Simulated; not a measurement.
# Tm2S4, PBEsol +U with spin-orbit coupling: a self-consistent calculation at fixed positions

Program: an electronic-structure code (development build), plane waves with its own PAW datasets. The cell is a known structure type with other elements put in, at an estimated volume. It was generated, and needn't be a real material.

## Input

Lengths are in Å, energies in eV and positions fractional. Keys for the starting density, mixing and convergence are left out.

```yaml
crystal:
  lattice:
    - [3.908905, 0.0, 0.0]
    - [0.0, 3.908905, 0.0]
    - [0.0, 0.0, 7.893152]
  atoms:
    - { symbol: Tm, position: [0.0, 0.0, 0.018], spin: 2, spin_axis: [0.0, 0.0, 1.0] }
    - { symbol: Tm, position: [0.5, 0.5, 0.482], spin: -2, spin_axis: [0.0, 0.0, 1.0] }
    - { symbol: S, position: [0.0, 0.0, 0.385] }
    - { symbol: S, position: [0.5, 0.5, 0.115] }
    - { symbol: S, position: [0.5, 0.0, 0.75] }
    - { symbol: S, position: [0.0, 0.5, 0.75] }
kpoints:
  mp_grid: { grid: [5, 5, 3], shift: [0.0, 0.0, 0.5] }
magnetization:
  noncollinear: true
  spin_orbit: true
scf:
  occupations: { method: fermi_dirac }
hamiltonian:
  pseudopotentials: { kind: paw_fr }
  xc: pbesol
  hubbard:
    projectors: all-electron-ortho-atomic
    sites: [{ species: Tm, l: f, u_eff: 4.05 }]
basis:
  ecutwfc: 420
```

## Result

- Free energy: -29168.5566 eV per cell, -4861.4261 eV per atom (its zero depends on the PAW datasets)
- Energy extrapolated to zero smearing: -29168.4940 eV per cell
- Valence electrons: 70
- k-points at the start of the run: 13
- Spin: spinor wavefunctions
- Total spin moment of the cell: about (0.0, 0.0, 0.0) μB

Electrons near each atom are the smooth valence density's integral over a sphere (radii in Å: Tm 1.40, S 1.32). The spheres may overlap, only waves up to 11 Å⁻¹ are summed, and the values aren't ionic charges. The spin moments are the program's own, under a smooth weight round each atom that overlaps its neighbours', so an atom can show some of a neighbour's spin and they needn't add up to the total.

| Atom | Electrons | Spin moment (x, y, z), μB |
|---|---|---|
| Tm 1 | 20.68 | 0.00, 0.00, 1.33 |
| Tm 2 | 20.68 | 0.00, 0.00, -1.33 |
| S 3 | 5.30 | 0.00, 0.00, -0.01 |
| S 4 | 5.30 | 0.00, 0.00, 0.01 |
| S 5 | 5.16 | 0.00, 0.00, 0.00 |
| S 6 | 5.16 | 0.00, 0.00, 0.00 |

Eigenvalues of the Hubbard occupation matrices (spin and orbital together):

- Tm 1 4f: 0.02 0.22 1.00 1.00 1.00 1.00 1.00 1.00 1.00 1.00 1.00 1.00 1.00 1.00
- Tm 2 4f: 0.02 0.22 1.00 1.00 1.00 1.00 1.00 1.00 1.00 1.00 1.00 1.00 1.00 1.00

Long-wave Fourier components of the smooth valence density, as its integral over the cell times exp(-iG·r), in electrons:

| h k l | d, Å | Re | Im |
|---|---|---|---|
| 0 0 1 | 7.893 | 0.00 | -1.35 |
| 0 0 2 | 3.947 | 28.4 | 0.00 |
| 0 1 1 | 3.503 | 28.6 | 0.00 |
| 0 1 -1 | 3.503 | 28.6 | 0.00 |
| 1 0 1 | 3.503 | 28.6 | 0.00 |
| 1 0 -1 | 3.503 | 28.6 | 0.00 |
| 0 1 2 | 2.777 | 0.00 | -2.11 |
| 0 1 -2 | 2.777 | 0.00 | 2.11 |
| 1 0 2 | 2.777 | 0.00 | -2.11 |
| 1 0 -2 | 2.777 | 0.00 | 2.11 |
| 1 1 0 | 2.764 | 29.8 | 0.00 |
| 1 -1 0 | 2.764 | 29.8 | 0.00 |
| 0 0 3 | 2.631 | 0.00 | -16.6 |
| 1 1 1 | 2.609 | 0.00 | -9.74 |

This state isn't known to be the ground state. An open f shell has many self-consistent states, and a run often ends in a higher one.
